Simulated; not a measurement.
# Sm3Mg3Pt2, BLYP: a self-consistent calculation at fixed positions

Program: an electronic-structure code (development build), plane waves with its own PAW datasets. The cell is a crystal's, with a point defect. It was generated, and needn't be a real material.

## Input

Lengths are in Å, energies in eV and positions fractional. Keys for the starting density, mixing and convergence are left out.

```yaml
crystal:
  lattice:
    - [3.642929, 6.437398, -0.044462]
    - [-3.779644, 6.51633, -0.184088]
    - [0.076917, -0.072691, 4.133942]
  atoms:
    - { symbol: Sm, position: [0.4029, 0.554524, 0.002396] }
    - { symbol: Sm, position: [0.600095, 0.998998, 0.972783] }
    - { symbol: Sm, position: [0.003466, 0.412475, 0.974486] }
    - { symbol: Mg, position: [0.739643, 0.240161, 0.544851] }
    - { symbol: Mg, position: [0.255201, 0.976839, 0.511998] }
    - { symbol: Mg, position: [0.951979, 0.806534, 0.539933] }
    - { symbol: Pt, position: [0.383099, 0.307484, 0.512609] }
    - { symbol: Pt, position: [0.662753, 0.649087, 0.454682] }
kpoints:
  mp_grid: { grid: [3, 3, 4], shift: [0.5, 0.5, 0.0] }
magnetization:
  spin_polarized: false
scf:
  occupations: { method: cold, width: 0.1849 }
  lower_state_search: "off"
hamiltonian:
  pseudopotentials: { kind: paw }
  xc: blyp
basis:
  ecutwfc: 420
```

## Result

- Free energy: -55665.1190 eV per cell, -6958.1399 eV per atom (its zero depends on the PAW datasets)
- Energy extrapolated to zero smearing: -55665.1663 eV per cell
- Valence electrons: 114
- k-points at the start of the run: 19
- Spin: not polarised

Electrons near each atom are the smooth valence density's integral over a sphere (radii in Å: Sm 1.40, Mg 1.40, Pt 1.40). The spheres may overlap, only waves up to 11 Å⁻¹ are summed, and the values aren't ionic charges.

| Atom | Electrons |
|---|---|
| Sm 1 | 13.81 |
| Sm 2 | 13.81 |
| Sm 3 | 13.71 |
| Mg 4 | 9.24 |
| Mg 5 | 8.94 |
| Mg 6 | 9.01 |
| Pt 7 | 17.15 |
| Pt 8 | 16.99 |

Long-wave Fourier components of the smooth valence density, as its integral over the cell times exp(-iG·r), in electrons:

| h k l | d, Å | Re | Im |
|---|---|---|---|
| 0 1 0 | 6.493 | -13.4 | -3.78 |
| 1 1 0 | 6.473 | -11.2 | 6.02 |
| 1 0 0 | 6.381 | -21.1 | 5.60 |
| 0 0 1 | 4.130 | -17.4 | 5.66 |
| 1 2 0 | 3.763 | 7.94 | 7.28 |
| 1 -1 0 | 3.709 | 8.91 | -0.62 |
| 2 1 0 | 3.698 | 0.66 | -12.0 |
| 0 1 -1 | 3.566 | -12.0 | -4.06 |
| 1 1 -1 | 3.538 | -0.36 | 1.83 |
| 1 0 1 | 3.490 | 3.36 | -0.88 |
| 1 0 -1 | 3.444 | 2.34 | -6.97 |
| 1 1 1 | 3.428 | -12.1 | 2.48 |
| 0 1 1 | 3.409 | -2.12 | 3.09 |
| 0 2 0 | 3.246 | 2.79 | 5.12 |

This state isn't known to be the ground state.
